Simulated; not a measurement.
# Sb2Tm2Ag4Bi2Yb2, a composed functional: a self-consistent calculation at fixed positions

Program: an electronic-structure code (development build), plane waves with its own PAW datasets. The cell is a stack of two films. It was generated, and needn't be a real material.

## Input

Lengths are in Å, energies in eV and positions fractional. Keys for the starting density, mixing and convergence are left out.

```yaml
crystal:
  lattice:
    - [8.081853, -0.040816, -0.172519]
    - [0.023939, -4.539408, 0.279367]
    - [-0.192515, -0.531522, 8.682566]
  atoms:
    - { symbol: Sb, position: [0.428919, 0.665633, 0.228605] }
    - { symbol: Sb, position: [0.924065, 0.223735, 0.356609] }
    - { symbol: Tm, position: [0.200246, 0.186652, 0.066064] }
    - { symbol: Tm, position: [0.680729, 0.143669, 0.069057] }
    - { symbol: Ag, position: [0.951935, 0.678409, 0.229424] }
    - { symbol: Ag, position: [0.454164, 0.210355, 0.358898] }
    - { symbol: Bi, position: [0.491757, 0.458917, 0.704883] }
    - { symbol: Bi, position: [0.96004, 0.950461, 0.875349] }
    - { symbol: Ag, position: [0.988023, 0.471855, 0.702566] }
    - { symbol: Ag, position: [0.473396, 0.956182, 0.874716] }
    - { symbol: Yb, position: [0.184157, 0.980326, 0.562824] }
    - { symbol: Yb, position: [0.721504, 0.962385, 0.568535] }
kpoints:
  mp_grid: { grid: [3, 4, 2], shift: [0.0, 0.0, 0.0] }
magnetization:
  spin_polarized: false
scf:
  occupations: { method: fermi_dirac }
  lower_state_search: "off"
hamiltonian:
  pseudopotentials: { kind: paw }
  xc: { exchange: slater, correlation: vwn5 }
basis:
  ecutwfc: 420
```

## Result

- Free energy: -119171.0791 eV per cell, -9930.9233 eV per atom (its zero depends on the PAW datasets)
- Energy extrapolated to zero smearing: -119170.6189 eV per cell
- Valence electrons: 230
- k-points at the start of the run: 14
- Spin: not polarised

Electrons near each atom are the smooth valence density's integral over a sphere (radii in Å: Sb 1.40, Tm 1.40, Ag 1.40, Bi 1.40, Yb 1.40). The spheres may overlap, only waves up to 11 Å⁻¹ are summed, and the values aren't ionic charges.

| Atom | Electrons |
|---|---|
| Sb 1 | 13.43 |
| Sb 2 | 13.61 |
| Tm 3 | 20.90 |
| Tm 4 | 20.95 |
| Ag 5 | 18.34 |
| Ag 6 | 18.42 |
| Bi 7 | 13.00 |
| Bi 8 | 13.11 |
| Ag 9 | 18.14 |
| Ag 10 | 18.26 |
| Yb 11 | 22.06 |
| Yb 12 | 22.15 |

Long-wave Fourier components of the smooth valence density, as its integral over the cell times exp(-iG·r), in electrons:

| h k l | d, Å | Re | Im |
|---|---|---|---|
| 0 0 1 | 8.627 | -4.50 | -3.35 |
| 1 0 0 | 8.075 | 2.15 | 2.25 |
| 1 0 -1 | 6.031 | -5.81 | -5.54 |
| 1 0 1 | 5.769 | -9.19 | -0.01 |
| 0 1 0 | 4.513 | 50.6 | -25.7 |
| 0 0 2 | 4.314 | -2.42 | -25.6 |
| 0 1 1 | 4.217 | -10.8 | -0.20 |
| 2 0 0 | 4.038 | 29.3 | 2.15 |
| 1 1 0 | 3.964 | -15.2 | 12.7 |
| 1 -1 0 | 3.916 | -6.60 | -4.51 |
| 1 0 -2 | 3.877 | -6.28 | 12.7 |
| 0 1 -1 | 3.812 | 13.9 | -17.1 |
| 1 -1 -1 | 3.751 | 1.54 | 7.03 |
| 1 0 2 | 3.736 | -4.17 | -15.8 |

This state isn't known to be the ground state.
